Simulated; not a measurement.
# Pt4Eu2, PBE: a self-consistent calculation at fixed positions

Program: an electronic-structure code (development build), plane waves with its own PAW datasets. The cell is strained, with displaced atoms. It was generated, and needn't be a real material.

## Input

Lengths are in Å, energies in eV and positions fractional. Keys for the starting density, mixing and convergence are left out.

```yaml
crystal:
  lattice:
    - [0.042853, 3.851333, 3.860229]
    - [3.768496, 0.030349, 3.872733]
    - [3.829997, 3.925338, -0.031152]
  atoms:
    - { symbol: Pt, position: [0.544287, 0.6516, 0.645452] }
    - { symbol: Pt, position: [0.128269, 0.672641, 0.601575] }
    - { symbol: Pt, position: [0.604556, 0.661234, 0.103169] }
    - { symbol: Pt, position: [0.60779, 0.137211, 0.604985] }
    - { symbol: Eu, position: [0.011377, 0.034145, 0.991706] }
    - { symbol: Eu, position: [0.204162, 0.237408, 0.309654] }
kpoints:
  mp_grid: { grid: [4, 4, 4], shift: [0.5, 0.5, 0.5] }
magnetization:
  spin_polarized: false
scf:
  occupations: { method: fermi_dirac }
  lower_state_search: "off"
hamiltonian:
  pseudopotentials: { kind: paw }
  xc: pbe
basis:
  ecutwfc: 420
```

## Result

- Free energy: -67616.8043 eV per cell, -11269.4674 eV per atom (its zero depends on the PAW datasets)
- Energy extrapolated to zero smearing: -67615.9962 eV per cell
- Valence electrons: 106
- k-points at the start of the run: 32
- Spin: not polarised

Electrons near each atom are the smooth valence density's integral over a sphere (radii in Å: Pt 1.40, Eu 1.40). The spheres may overlap, only waves up to 11 Å⁻¹ are summed, and the values aren't ionic charges.

| Atom | Electrons |
|---|---|
| Pt 1 | 17.25 |
| Pt 2 | 17.30 |
| Pt 3 | 17.08 |
| Pt 4 | 17.13 |
| Eu 5 | 14.87 |
| Eu 6 | 14.90 |

Long-wave Fourier components of the smooth valence density, as its integral over the cell times exp(-iG·r), in electrons:

| h k l | d, Å | Re | Im |
|---|---|---|---|
| 0 0 1 | 4.502 | -12.0 | 8.67 |
| 1 1 1 | 4.455 | -9.41 | -8.39 |
| 0 1 0 | 4.406 | 0.32 | 9.96 |
| 1 0 0 | 4.388 | -9.78 | -1.85 |
| 1 1 0 | 3.882 | 7.15 | -7.43 |
| 1 0 1 | 3.872 | 2.84 | 1.53 |
| 0 1 1 | 3.777 | -4.89 | 2.18 |
| 0 1 -1 | 2.757 | 16.2 | 2.47 |
| 1 1 2 | 2.741 | 16.5 | -4.93 |
| 2 1 1 | 2.726 | 18.8 | -0.64 |
| 1 0 -1 | 2.713 | 13.6 | 11.7 |
| 1 2 1 | 2.701 | 15.1 | -10.6 |
| 1 -1 0 | 2.667 | 14.6 | 7.88 |
| 1 0 2 | 2.356 | 17.4 | 22.0 |

This state isn't known to be the ground state.
